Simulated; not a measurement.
# NbMnBa3O9, r2SCAN: a self-consistent calculation at fixed positions

Program: an electronic-structure code (development build), plane waves with its own PAW datasets. The cell is a crystal's, with a point defect. It was generated, and needn't be a real material.

## Input

Lengths are in Å, energies in eV and positions fractional. Keys for the starting density, mixing and convergence are left out.

```yaml
crystal:
  lattice:
    - [2.881052, 5.000502, -0.026114]
    - [-2.917518, 5.021562, -0.004664]
    - [-0.026363, -0.021839, 7.0314]
  atoms:
    - { symbol: Nb, position: [0.692011, 0.653519, 0.811221] }
    - { symbol: Mn, position: [0.988647, 0.023598, 0.498621] }
    - { symbol: Ba, position: [0.003851, 0.997068, 0.034143] }
    - { symbol: Ba, position: [0.312694, 0.341544, 0.67402] }
    - { symbol: Ba, position: [0.692029, 0.681207, 0.32844] }
    - { symbol: O, position: [0.508663, 0.503664, 0.000795] }
    - { symbol: O, position: [0.023369, 0.476302, 0.002849] }
    - { symbol: O, position: [0.470927, 0.01162, 0.996941] }
    - { symbol: O, position: [0.189259, 0.150297, 0.30644] }
    - { symbol: O, position: [0.667258, 0.126141, 0.336896] }
    - { symbol: O, position: [0.186734, 0.634427, 0.324541] }
    - { symbol: O, position: [0.335995, 0.81865, 0.701366] }
    - { symbol: O, position: [0.81006, 0.848279, 0.663242] }
    - { symbol: O, position: [0.845086, 0.325633, 0.703606] }
kpoints:
  mp_grid: { grid: [4, 4, 3], shift: [0.0, 0.5, 0.5] }
magnetization:
  spin_polarized: false
scf:
  occupations: { method: fermi_dirac }
  lower_state_search: "off"
hamiltonian:
  pseudopotentials: { kind: paw }
  xc: r2scan
basis:
  ecutwfc: 500
```

## Result

- Free energy: -31480.6107 eV per cell, -2248.6150 eV per atom (its zero depends on the PAW datasets)
- Energy extrapolated to zero smearing: -31480.3513 eV per cell
- Valence electrons: 112
- k-points at the start of the run: 24
- Spin: not polarised

Electrons near each atom are the smooth valence density's integral over a sphere (radii in Å: Nb 1.40, Mn 1.40, Ba 1.40, O 0.95). The spheres may overlap, only waves up to 11 Å⁻¹ are summed, and the values aren't ionic charges.

| Atom | Electrons |
|---|---|
| Nb 1 | 12.15 |
| Mn 2 | 14.34 |
| Ba 3 | 7.40 |
| Ba 4 | 7.38 |
| Ba 5 | 7.39 |
| O 6 | 5.50 |
| O 7 | 5.53 |
| O 8 | 5.47 |
| O 9 | 5.43 |
| O 10 | 5.47 |
| O 11 | 5.40 |
| O 12 | 5.69 |
| O 13 | 5.75 |
| O 14 | 5.79 |

Long-wave Fourier components of the smooth valence density, as its integral over the cell times exp(-iG·r), in electrons:

| h k l | d, Å | Re | Im |
|---|---|---|---|
| 0 0 1 | 7.031 | -5.68 | 8.88 |
| 0 1 0 | 5.035 | 8.14 | 5.97 |
| 1 1 0 | 5.011 | 3.61 | -8.45 |
| 1 0 0 | 5.003 | 9.11 | 7.81 |
| 0 1 1 | 4.100 | -19.7 | -4.18 |
| 1 0 -1 | 4.095 | -4.66 | 3.56 |
| 1 1 -1 | 4.093 | -19.7 | -2.75 |
| 0 1 -1 | 4.087 | -8.35 | 9.15 |
| 1 1 1 | 4.069 | -2.90 | -8.86 |
| 1 0 1 | 4.058 | -20.0 | -4.29 |
| 0 0 2 | 3.516 | 0.12 | 5.33 |
| 1 2 0 | 2.904 | 12.1 | -0.75 |
| 1 -1 0 | 2.899 | 12.9 | 4.44 |
| 1 0 -2 | 2.889 | 12.4 | 0.93 |

This state isn't known to be the ground state.
